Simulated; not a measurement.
# Bi2Cl6In2, r2SCAN: a self-consistent calculation at fixed positions

Program: an electronic-structure code (development build), plane waves with its own PAW datasets. The cell is a known structure type with other elements put in, at an estimated volume. It was generated, and needn't be a real material.

## Input

Lengths are in Å, energies in eV and positions fractional. Keys for the starting density, mixing and convergence are left out.

```yaml
crystal:
  lattice:
    - [7.027119, 0.0, 0.0]
    - [-3.513559, 6.085667, 0.0]
    - [0.0, 0.0, 5.967241]
  atoms:
    - { symbol: Bi, position: [0.3333, 0.6667, 0.75] }
    - { symbol: Bi, position: [0.6666, 0.3333, 0.25] }
    - { symbol: Cl, position: [0.1566, 0.8434, 0.25] }
    - { symbol: Cl, position: [0.3132, 0.1566, 0.75] }
    - { symbol: Cl, position: [0.1566, 0.3132, 0.25] }
    - { symbol: Cl, position: [0.8434, 0.1566, 0.75] }
    - { symbol: Cl, position: [0.6868, 0.8434, 0.25] }
    - { symbol: Cl, position: [0.8434, 0.6868, 0.75] }
    - { symbol: In, position: [0.0, 0.0, 0.0] }
    - { symbol: In, position: [0.0, 0.0, 0.5] }
kpoints:
  mp_grid: { grid: [3, 3, 3], shift: [0.0, 0.0, 0.0] }
magnetization:
  spin_polarized: false
scf:
  occupations: { method: gaussian, width: 0.0194 }
  lower_state_search: "off"
hamiltonian:
  pseudopotentials: { kind: paw }
  xc: r2scan
basis:
  ecutwfc: 500
```

## Result

- Free energy: -42549.5489 eV per cell, -4254.9549 eV per atom (its zero depends on the PAW datasets)
- Energy extrapolated to zero smearing: -42549.5475 eV per cell
- Valence electrons: 98
- k-points at the start of the run: 8
- Spin: not polarised

Electrons near each atom are the smooth valence density's integral over a sphere (radii in Å: Bi 1.40, Cl 1.28, In 1.40). The spheres may overlap, only waves up to 11 Å⁻¹ are summed, and the values aren't ionic charges.

| Atom | Electrons |
|---|---|
| Bi 1 | 12.66 |
| Bi 2 | 12.66 |
| Cl 3 | 6.31 |
| Cl 4 | 6.31 |
| Cl 5 | 6.31 |
| Cl 6 | 6.31 |
| Cl 7 | 6.31 |
| Cl 8 | 6.31 |
| In 9 | 11.76 |
| In 10 | 11.76 |

Long-wave Fourier components of the smooth valence density, as its integral over the cell times exp(-iG·r), in electrons:

| h k l | d, Å | Re | Im |
|---|---|---|---|
| 0 1 0 | 6.086 | 17.9 | 0.00 |
| 1 0 0 | 6.086 | 17.9 | 0.00 |
| 1 -1 0 | 6.086 | 17.9 | 0.00 |
| 0 1 1 | 4.261 | -10.9 | 0.00 |
| 0 1 -1 | 4.261 | 10.9 | 0.00 |
| 1 0 1 | 4.261 | 10.9 | 0.01 |
| 1 0 -1 | 4.261 | -10.9 | -0.01 |
| 1 -1 1 | 4.261 | -10.9 | -0.01 |
| 1 -1 -1 | 4.261 | 10.9 | 0.01 |
| 1 1 0 | 3.514 | 27.1 | 0.01 |
| 1 -2 0 | 3.514 | 27.1 | 0.01 |
| 2 -1 0 | 3.514 | 27.1 | 0.01 |
| 0 2 0 | 3.043 | -3.22 | 0.00 |
| 2 0 0 | 3.043 | -3.21 | 0.00 |

This state isn't known to be the ground state.
